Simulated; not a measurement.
# Y8AsSb5, a composed functional: a self-consistent calculation at fixed positions

Program: an electronic-structure code (development build), plane waves with its own PAW datasets. The cell is a crystal's, with a point defect. It was generated, and needn't be a real material.

## Input

Lengths are in Å, energies in eV and positions fractional. Keys for the starting density, mixing and convergence are left out.

```yaml
crystal:
  lattice:
    - [-4.553735, 4.663622, 4.575407]
    - [4.689062, -4.653076, 4.700188]
    - [4.455657, 4.554998, -4.564862]
  atoms:
    - { symbol: "Y", position: [0.163908, 0.148546, 0.162624] }
    - { symbol: "Y", position: [0.867464, 0.500293, 0.003104] }
    - { symbol: "Y", position: [0.480174, 0.980253, 0.329412] }
    - { symbol: "Y", position: [0.993706, 0.825837, 0.518487] }
    - { symbol: "Y", position: [0.337273, 0.500715, 0.003469] }
    - { symbol: "Y", position: [0.643913, 0.633471, 0.648169] }
    - { symbol: "Y", position: [0.00265, 0.35346, 0.504568] }
    - { symbol: "Y", position: [0.516671, 0.009627, 0.871964] }
    - { symbol: As, position: [0.251495, 0.643761, 0.37506] }
    - { symbol: Sb, position: [0.359018, 0.229006, 0.622094] }
    - { symbol: Sb, position: [0.747898, 0.871449, 0.104064] }
    - { symbol: Sb, position: [0.123375, 0.727999, 0.857586] }
    - { symbol: Sb, position: [0.612303, 0.376854, 0.24521] }
    - { symbol: Sb, position: [0.857927, 0.113853, 0.766341] }
kpoints:
  mp_grid: { grid: [3, 3, 3], shift: [0.5, 0.0, 0.0] }
magnetization:
  spin_polarized: false
scf:
  occupations: { method: cold, width: 0.2042 }
  lower_state_search: "off"
hamiltonian:
  pseudopotentials: { kind: paw }
  xc: { exchange: { slater: 0.54, rpw86: 0.46 }, correlation: pbe }
basis:
  ecutwfc: 420
```

## Result

- Free energy: -67097.1160 eV per cell, -4792.6511 eV per atom (its zero depends on the PAW datasets)
- Energy extrapolated to zero smearing: -67097.1119 eV per cell
- Valence electrons: 178
- k-points at the start of the run: 14
- Spin: not polarised

Electrons near each atom are the smooth valence density's integral over a sphere (radii in Å: Y 1.40, As 1.40, Sb 1.40). The spheres may overlap, only waves up to 11 Å⁻¹ are summed, and the values aren't ionic charges.

| Atom | Electrons |
|---|---|
| Y 1 | 8.87 |
| Y 2 | 8.87 |
| Y 3 | 8.87 |
| Y 4 | 8.86 |
| Y 5 | 8.87 |
| Y 6 | 8.87 |
| Y 7 | 8.85 |
| Y 8 | 8.91 |
| As 9 | 14.01 |
| Sb 10 | 13.22 |
| Sb 11 | 13.24 |
| Sb 12 | 13.33 |
| Sb 13 | 13.28 |
| Sb 14 | 13.24 |

Long-wave Fourier components of the smooth valence density, as its integral over the cell times exp(-iG·r), in electrons:

| h k l | d, Å | Re | Im |
|---|---|---|---|
| 0 1 0 | 6.607 | -0.96 | 3.30 |
| 1 -1 0 | 6.561 | -4.29 | -0.46 |
| 1 0 0 | 6.546 | -0.46 | -2.73 |
| 0 1 -1 | 6.528 | 2.53 | -2.48 |
| 0 0 1 | 6.422 | 2.65 | 0.76 |
| 1 0 -1 | 6.416 | 2.65 | 0.43 |
| 1 1 -1 | 4.636 | 3.03 | 5.95 |
| 1 -1 1 | 4.609 | -1.87 | 4.79 |
| 1 -1 -1 | 4.570 | 0.42 | 5.21 |
| 0 2 -1 | 3.821 | -2.42 | 15.5 |
| 1 -2 0 | 3.809 | 6.79 | 22.0 |
| 1 -2 1 | 3.804 | 0.74 | -17.4 |
| 1 1 0 | 3.800 | 0.80 | 19.3 |
| 2 -1 0 | 3.773 | -8.21 | 18.5 |

This state isn't known to be the ground state.
